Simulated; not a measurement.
# BiF3, a composed functional: a self-consistent calculation at fixed positions

Program: an electronic-structure code (development build), plane waves with its own PAW datasets. The cell matches entry 7202532 of the Crystallography Open Database, at 0.985 times its volume per atom.

## Input

Lengths are in Å, energies in eV and positions fractional. Keys for the starting density, mixing and convergence are left out.

```yaml
crystal:
  lattice:
    - [0.0, 2.87731176, 2.87731176]
    - [2.87731176, 0.0, 2.87731176]
    - [2.87731176, 2.87731176, 0.0]
  atoms:
    - { symbol: Bi, position: [0.0, 0.0, 0.0] }
    - { symbol: F, position: [0.5, 0.5, 0.5] }
    - { symbol: F, position: [0.25, 0.25, 0.25] }
    - { symbol: F, position: [0.75, 0.75, 0.75] }
kpoints:
  mp_grid: { grid: [5, 5, 5], shift: [0.0, 0.0, 0.0] }
magnetization:
  spin_polarized: false
scf:
  occupations: { method: gaussian, width: 0.0101 }
  lower_state_search: "off"
hamiltonian:
  pseudopotentials: { kind: paw }
  xc: { exchange: r2scan, correlation: pbe }
basis:
  ecutwfc: 500
```

## Result

- Free energy: -14839.4364 eV per cell, -3709.8591 eV per atom (its zero depends on the PAW datasets)
- Energy extrapolated to zero smearing: -14839.4364 eV per cell
- Valence electrons: 36
- k-points at the start of the run: 10
- Spin: not polarised

Electrons near each atom are the smooth valence density's integral over a sphere (radii in Å: Bi 1.40, F 0.96). The spheres may overlap, only waves up to 11 Å⁻¹ are summed, and the values aren't ionic charges.

| Atom | Electrons |
|---|---|
| Bi 1 | 12.23 |
| F 2 | 6.73 |
| F 3 | 6.75 |
| F 4 | 6.75 |

Long-wave Fourier components of the smooth valence density, as its integral over the cell times exp(-iG·r), in electrons:

| h k l | d, Å | Re | Im |
|---|---|---|---|
| 1 1 1 | 3.322 | 2.67 | 0.00 |
| 0 0 1 | 3.322 | 2.67 | 0.00 |
| 0 1 0 | 3.322 | 2.67 | 0.00 |
| 1 0 0 | 3.322 | 2.67 | 0.00 |
| 0 1 1 | 2.877 | 2.12 | 0.00 |
| 1 0 1 | 2.877 | 2.12 | 0.00 |
| 1 1 0 | 2.877 | 2.12 | 0.00 |
| 1 2 1 | 2.035 | 17.0 | 0.00 |
| 2 1 1 | 2.035 | 17.0 | 0.00 |
| 0 1 -1 | 2.035 | 17.0 | 0.00 |
| 1 0 -1 | 2.035 | 17.0 | 0.00 |
| 1 1 2 | 2.035 | 17.0 | 0.00 |
| 1 -1 0 | 2.035 | 17.0 | 0.00 |
| 0 1 2 | 1.735 | 0.05 | 0.00 |

This state isn't known to be the ground state.
